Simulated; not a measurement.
# Mn3CdH, r2SCAN: a self-consistent calculation at fixed positions

Program: an electronic-structure code (development build), plane waves with its own PAW datasets. The cell is a known structure type with other elements put in, at an estimated volume. It was generated, and needn't be a real material.

## Input

Lengths are in Å, energies in eV and positions fractional. Keys for the starting density, mixing and convergence are left out.

```yaml
crystal:
  lattice:
    - [4.108489, 0.0, 0.0]
    - [0.0, 4.108489, 0.0]
    - [0.0, 0.0, 4.108489]
  atoms:
    - { symbol: Mn, position: [0.0, 0.5, 0.5] }
    - { symbol: Mn, position: [0.5, 0.0, 0.5] }
    - { symbol: Mn, position: [0.5, 0.5, 0.0] }
    - { symbol: Cd, position: [0.0, 0.0, 0.0] }
    - { symbol: H, position: [0.5, 0.5, 0.5] }
kpoints:
  mp_grid: { grid: [5, 5, 5], shift: [0.0, 0.0, 0.0] }
magnetization:
  spin_polarized: false
scf:
  occupations: { method: gaussian, width: 0.1778 }
  lower_state_search: "off"
hamiltonian:
  pseudopotentials: { kind: paw }
  xc: r2scan
basis:
  ecutwfc: 500
```

## Result

- Free energy: -19989.9357 eV per cell, -3997.9871 eV per atom (its zero depends on the PAW datasets)
- Energy extrapolated to zero smearing: -19989.8508 eV per cell
- Valence electrons: 66
- k-points at the start of the run: 10
- Spin: not polarised

Electrons near each atom are the smooth valence density's integral over a sphere (radii in Å: Mn 1.40, Cd 1.40, H 0.66). The spheres may overlap, only waves up to 11 Å⁻¹ are summed, and the values aren't ionic charges.

| Atom | Electrons |
|---|---|
| Mn 1 | 14.19 |
| Mn 2 | 14.19 |
| Mn 3 | 14.19 |
| Cd 4 | 18.88 |
| H 5 | 0.63 |

Long-wave Fourier components of the smooth valence density, as its integral over the cell times exp(-iG·r), in electrons:

| h k l | d, Å | Re | Im |
|---|---|---|---|
| 0 0 1 | 4.109 | 3.06 | 0.00 |
| 0 1 0 | 4.109 | 3.06 | 0.00 |
| 1 0 0 | 4.109 | 3.06 | 0.00 |
| 0 1 1 | 2.905 | 3.60 | 0.00 |
| 0 1 -1 | 2.905 | 3.60 | 0.00 |
| 1 0 1 | 2.905 | 3.60 | 0.00 |
| 1 0 -1 | 2.905 | 3.60 | 0.00 |
| 1 1 0 | 2.905 | 3.60 | 0.00 |
| 1 -1 0 | 2.905 | 3.60 | 0.00 |
| 1 1 1 | 2.372 | 36.8 | 0.00 |
| 1 1 -1 | 2.372 | 36.8 | 0.00 |
| 1 -1 1 | 2.372 | 36.8 | 0.00 |
| 1 -1 -1 | 2.372 | 36.8 | 0.00 |
| 0 0 2 | 2.054 | 32.9 | 0.00 |

This state isn't known to be the ground state.
